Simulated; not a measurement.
# S2CuSc, PBE: a self-consistent calculation at fixed positions

Program: an electronic-structure code (development build), plane waves with its own PAW datasets. The cell is strained, with displaced atoms. It was generated, and needn't be a real material.

## Input

Lengths are in Å, energies in eV and positions fractional. Keys for the starting density, mixing and convergence are left out.

```yaml
crystal:
  lattice:
    - [1.847871, 3.173599, 0.000869]
    - [-1.849951, 3.1748, -0.001586]
    - [0.004009, -0.000676, 6.037927]
  atoms:
    - { symbol: S, position: [0.282569, 0.361615, 0.776416] }
    - { symbol: S, position: [0.742822, 0.63349, 0.246878] }
    - { symbol: Cu, position: [0.329477, 0.330728, 0.383316], spin: 1, spin_axis: [1.0, 0.0, 0.0] }
    - { symbol: Sc, position: [0.02152, 0.031146, 0.973602] }
kpoints:
  mp_grid: { grid: [6, 6, 3], shift: [0.0, 0.0, 0.0] }
magnetization:
  noncollinear: true
  spin_orbit: false
  spin_spiral: { q: [0.142857, 0.0, 0.0] }
scf:
  occupations: { method: fermi_dirac, width: 0.0632 }
hamiltonian:
  pseudopotentials: { kind: paw }
  xc: pbe
basis:
  ecutwfc: 420
```

## Result

- Free energy: -10569.5441 eV per cell, -2642.3860 eV per atom (its zero depends on the PAW datasets)
- Energy extrapolated to zero smearing: -10569.5440 eV per cell
- Valence electrons: 42
- k-points at the start of the run: 56
- Spin: spinor wavefunctions, with every site's spin moment under 0.01 μB

Electrons near each atom are the smooth valence density's integral over a sphere (radii in Å: S 1.32, Cu 1.40, Sc 1.40). The spheres may overlap, only waves up to 11 Å⁻¹ are summed, and the values aren't ionic charges.

| Atom | Electrons |
|---|---|
| S 1 | 5.58 |
| S 2 | 5.68 |
| Cu 3 | 18.88 |
| Sc 4 | 9.82 |

Long-wave Fourier components of the smooth valence density, as the integral over the cell of the density times exp(-iG·r), in electrons:

| h k l | d, Å | Re | Im |
|---|---|---|---|
| 0 0 1 | 6.038 | -3.05 | -10.3 |
| 0 1 0 | 3.196 | -4.67 | -14.4 |
| 1 0 0 | 3.194 | -1.27 | -14.0 |
| 1 1 0 | 3.174 | -5.68 | 10.7 |
| 0 0 2 | 3.019 | 2.31 | 17.4 |
| 0 1 -1 | 2.826 | 15.1 | 2.05 |
| 1 0 1 | 2.825 | 7.31 | 13.2 |
| 0 1 1 | 2.823 | 6.02 | 13.4 |
| 1 0 -1 | 2.822 | 14.3 | 2.96 |
| 1 1 -1 | 2.810 | 5.97 | -16.7 |
| 1 1 1 | 2.809 | 15.7 | -4.26 |
| 0 1 -2 | 2.196 | -6.11 | 2.71 |
| 1 0 2 | 2.195 | 15.5 | -6.10 |
| 0 1 2 | 2.193 | 16.5 | -6.58 |

This state isn't known to be the ground state.
